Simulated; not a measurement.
# Zn13Fe, PBE: a self-consistent calculation at fixed positions

Program: an electronic-structure code (development build), plane waves with its own PAW datasets. The cell is strained, with displaced atoms. It was generated, and needn't be a real material.

## Input

Lengths are in Å, energies in eV and positions fractional. Keys for the starting density, mixing and convergence are left out.

```yaml
crystal:
  lattice:
    - [3.7995, 3.653104, 4.052823]
    - [3.678045, -3.611617, 4.12311]
    - [3.206061, 0.086309, -4.133833]
  atoms:
    - { symbol: Zn, position: [0.008217, 0.003136, 0.999942] }
    - { symbol: Fe, position: [0.997364, 0.996695, 0.497129] }
    - { symbol: Zn, position: [0.620464, 0.616193, 0.939847] }
    - { symbol: Zn, position: [0.37884, 0.383081, 0.052766] }
    - { symbol: Zn, position: [0.216001, 0.212278, 0.374391] }
    - { symbol: Zn, position: [0.774491, 0.793768, 0.628673] }
    - { symbol: Zn, position: [0.374796, 0.783694, 0.312741] }
    - { symbol: Zn, position: [0.231965, 0.634236, 0.689712] }
    - { symbol: Zn, position: [0.638594, 0.216538, 0.696061] }
    - { symbol: Zn, position: [0.785288, 0.366597, 0.328435] }
    - { symbol: Zn, position: [0.342235, 0.002064, 0.79884] }
    - { symbol: Zn, position: [0.003306, 0.642576, 0.190939] }
    - { symbol: Zn, position: [0.653001, 0.993775, 0.184918] }
    - { symbol: Zn, position: [0.997681, 0.358122, 0.804974] }
kpoints:
  mp_grid: { grid: [3, 3, 4], shift: [0.0, 0.5, 0.0] }
magnetization:
  spin_polarized: false
scf:
  occupations: { method: gaussian, width: 0.2282 }
  lower_state_search: "off"
hamiltonian:
  pseudopotentials: { kind: paw }
  xc: pbe
basis:
  ecutwfc: 420
```

## Result

- Free energy: -47627.8852 eV per cell, -3401.9918 eV per atom (its zero depends on the PAW datasets)
- Energy extrapolated to zero smearing: -47627.8320 eV per cell
- Valence electrons: 172
- k-points at the start of the run: 19
- Spin: not polarised

Electrons near each atom are the smooth valence density's integral over a sphere (radii in Å: Zn 1.40, Fe 1.40). The spheres may overlap, only waves up to 11 Å⁻¹ are summed, and the values aren't ionic charges.

| Atom | Electrons |
|---|---|
| Zn 1 | 11.44 |
| Fe 2 | 15.95 |
| Zn 3 | 11.45 |
| Zn 4 | 11.42 |
| Zn 5 | 11.36 |
| Zn 6 | 11.30 |
| Zn 7 | 11.34 |
| Zn 8 | 11.28 |
| Zn 9 | 11.37 |
| Zn 10 | 11.28 |
| Zn 11 | 11.42 |
| Zn 12 | 11.39 |
| Zn 13 | 11.35 |
| Zn 14 | 11.44 |

Long-wave Fourier components of the smooth valence density, as its integral over the cell times exp(-iG·r), in electrons:

| h k l | d, Å | Re | Im |
|---|---|---|---|
| 1 0 0 | 6.085 | 12.3 | -0.06 |
| 0 1 0 | 6.008 | 13.0 | 0.30 |
| 1 1 0 | 5.459 | 7.63 | -1.96 |
| 0 0 1 | 5.153 | -0.41 | 1.51 |
| 0 1 -1 | 4.174 | -15.5 | 0.40 |
| 1 1 -1 | 4.112 | -8.65 | 0.12 |
| 1 0 -1 | 4.063 | -13.3 | 0.39 |
| 1 0 1 | 3.813 | -12.3 | -2.06 |
| 0 1 1 | 3.693 | -12.3 | -0.12 |
| 1 -1 0 | 3.631 | 5.47 | 2.02 |
| 1 1 1 | 3.465 | -5.26 | 3.00 |
| 2 1 0 | 3.272 | 2.80 | -1.18 |
| 1 2 0 | 3.236 | 4.14 | -0.01 |
| 2 0 0 | 3.043 | -1.66 | 0.13 |

This state isn't known to be the ground state.
